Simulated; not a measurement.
# Ti2O2, PBE: a self-consistent calculation at fixed positions

Program: an electronic-structure code (development build), plane waves with its own PAW datasets. The cell is a known structure type with other elements put in, at an estimated volume. It was generated, and needn't be a real material.

## Input

Lengths are in Å, energies in eV and positions fractional. Keys for the starting density, mixing and convergence are left out.

```yaml
crystal:
  lattice:
    - [4.49707197, 2.24853598, 2.24853598]
    - [2.24853598, 4.49707197, 2.24853598]
    - [2.24853598, 2.24853598, 4.49707197]
  atoms:
    - { symbol: Ti, position: [0.0, 0.0, 0.0], spin: 2.0 }
    - { symbol: Ti, position: [0.5, 0.5, 0.5], spin: -2.0 }
    - { symbol: O, position: [0.25, 0.25, 0.25] }
    - { symbol: O, position: [0.75, 0.75, 0.75] }
kpoints:
  mp_grid: { grid: [7, 7, 7], shift: [0.0, 0.0, 0.0] }
magnetization:
  spin_polarized: true
scf:
  occupations: { method: fermi_dirac }
hamiltonian:
  pseudopotentials: { kind: paw }
  xc: pbe
basis:
  ecutwfc: 420
```

## Result

- Free energy: -6137.9118 eV per cell, -1534.4779 eV per atom (its zero depends on the PAW datasets)
- Energy extrapolated to zero smearing: -6137.8664 eV per cell
- Valence electrons: 36
- k-points at the start of the run: 44
- Spin: collinear
- Total spin moment of the cell: about 0.0 μB

Electrons near each atom are the smooth valence density's integral over a sphere (radii in Å: Ti 1.40, O 0.95). The spheres may overlap, only waves up to 11 Å⁻¹ are summed, and the values aren't ionic charges. The spin moments are the program's own, from other spheres that don't overlap.

| Atom | Electrons | Spin moment, μB |
|---|---|---|
| Ti 1 | 10.96 | 0.39 |
| Ti 2 | 10.96 | -0.39 |
| O 3 | 5.67 | 0.00 |
| O 4 | 5.67 | 0.00 |

Long-wave Fourier components of the smooth valence density, as its integral over the cell times exp(-iG·r), in electrons:

| h k l | d, Å | Re | Im |
|---|---|---|---|
| 0 1 1 | 2.596 | 4.96 | 0.00 |
| 1 1 0 | 2.596 | 4.96 | 0.00 |
| 1 0 1 | 2.596 | 4.96 | 0.00 |
| 2 2 2 | 2.596 | 4.96 | 0.00 |
| 1 2 1 | 2.248 | 18.1 | 0.00 |
| 1 1 2 | 2.248 | 18.1 | 0.00 |
| 2 1 1 | 2.248 | 18.1 | 0.00 |
| 0 1 -1 | 1.590 | 10.8 | 0.00 |
| 1 0 -1 | 1.590 | 10.8 | 0.00 |
| 1 -1 0 | 1.590 | 10.8 | 0.00 |
| 2 3 3 | 1.590 | 10.8 | 0.00 |
| 3 2 3 | 1.590 | 10.8 | 0.00 |
| 3 3 2 | 1.590 | 10.8 | 0.00 |
| 0 0 2 | 1.356 | 1.96 | 0.00 |

This state isn't known to be the ground state.
